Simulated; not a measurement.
# O12Ni2Sr4N2, PBE: a self-consistent calculation at fixed positions

Program: an electronic-structure code (development build), plane waves with its own PAW datasets. The cell is a slab in vacuum. It was generated, and needn't be a real material.

## Input

Lengths are in Å, energies in eV and positions fractional. Keys for the starting density, mixing and convergence are left out.

```yaml
crystal:
  lattice:
    - [5.296723, 0.0, 0.0]
    - [-0.095727, -5.352891, 0.0]
    - [0.0, 0.0, 19.01861]
  atoms:
    - { symbol: O, position: [0.863126, 0.090503, 0.142696] }
    - { symbol: O, position: [0.396429, 0.609971, 0.348257] }
    - { symbol: O, position: [0.679997, 0.348203, 0.054243] }
    - { symbol: O, position: [0.038975, 0.884093, 0.254958] }
    - { symbol: O, position: [0.364988, 0.61206, 0.153774] }
    - { symbol: O, position: [0.812225, 0.122687, 0.356407] }
    - { symbol: O, position: [0.08656, 0.829799, 0.044725] }
    - { symbol: O, position: [0.604876, 0.367204, 0.249829] }
    - { symbol: O, position: [0.103686, 0.358414, 0.046573] }
    - { symbol: O, position: [0.591154, 0.815789, 0.243752] }
    - { symbol: O, position: [0.628972, 0.857464, 0.056171] }
    - { symbol: O, position: [0.052814, 0.375722, 0.254475] }
    - { symbol: Ni, position: [0.378756, 0.603837, 0.045424] }
    - { symbol: Ni, position: [0.812738, 0.142379, 0.254661] }
    - { symbol: Sr, position: [0.785881, 0.633668, 0.155021] }
    - { symbol: Sr, position: [0.299661, 0.144331, 0.354318] }
    - { symbol: Sr, position: [0.326784, 0.135345, 0.148886] }
    - { symbol: Sr, position: [0.784502, 0.600576, 0.361212] }
    - { symbol: "N", position: [0.831833, 0.103943, 0.044347] }
    - { symbol: "N", position: [0.338541, 0.588109, 0.250929] }
kpoints:
  mp_grid: { grid: [4, 4, 1], shift: [0.5, 0.0, 0.0] }
magnetization:
  spin_polarized: false
scf:
  occupations: { method: fermi_dirac }
  lower_state_search: "off"
hamiltonian:
  pseudopotentials: { kind: paw }
  xc: pbe
basis:
  ecutwfc: 420
```

## Result

- Free energy: -33412.9621 eV per cell, -1670.6481 eV per atom (its zero depends on the PAW datasets)
- Energy extrapolated to zero smearing: -33412.6635 eV per cell
- Valence electrons: 158
- k-points at the start of the run: 8
- Spin: not polarised

Electrons near each atom are the smooth valence density's integral over a sphere (radii in Å: O 0.95, Ni 1.38, Sr 1.40, N 1.02). The spheres may overlap, only waves up to 11 Å⁻¹ are summed, and the values aren't ionic charges.

| Atom | Electrons |
|---|---|
| O 1 | 5.50 |
| O 2 | 5.59 |
| O 3 | 5.54 |
| O 4 | 5.51 |
| O 5 | 5.55 |
| O 6 | 5.57 |
| O 7 | 5.35 |
| O 8 | 5.74 |
| O 9 | 5.39 |
| O 10 | 5.53 |
| O 11 | 5.53 |
| O 12 | 5.60 |
| Ni 13 | 17.79 |
| Ni 14 | 19.30 |
| Sr 15 | 8.39 |
| Sr 16 | 8.04 |
| Sr 17 | 8.08 |
| Sr 18 | 8.27 |
| N 19 | 4.41 |
| N 20 | 4.25 |

Long-wave Fourier components of the smooth valence density, as its integral over the cell times exp(-iG·r), in electrons:

| h k l | d, Å | Re | Im |
|---|---|---|---|
| 0 0 1 | 19.019 | 43.1 | -111 |
| 0 0 2 | 9.509 | -24.8 | -23.6 |
| 0 0 3 | 6.340 | 28.1 | -9.75 |
| 0 1 0 | 5.353 | -6.18 | -3.10 |
| 1 0 0 | 5.296 | -5.69 | 12.6 |
| 0 1 1 | 5.153 | -16.1 | 7.87 |
| 0 1 -1 | 5.153 | -0.11 | 9.87 |
| 1 0 1 | 5.102 | 9.35 | -5.39 |
| 1 0 -1 | 5.102 | -21.4 | -6.77 |
| 0 0 4 | 4.755 | 13.8 | -37.6 |
| 0 1 2 | 4.665 | -5.07 | 18.6 |
| 0 1 -2 | 4.665 | -19.2 | 11.4 |
| 1 0 2 | 4.627 | -12.0 | -14.0 |
| 1 0 -2 | 4.627 | -4.68 | -22.6 |

This state isn't known to be the ground state.
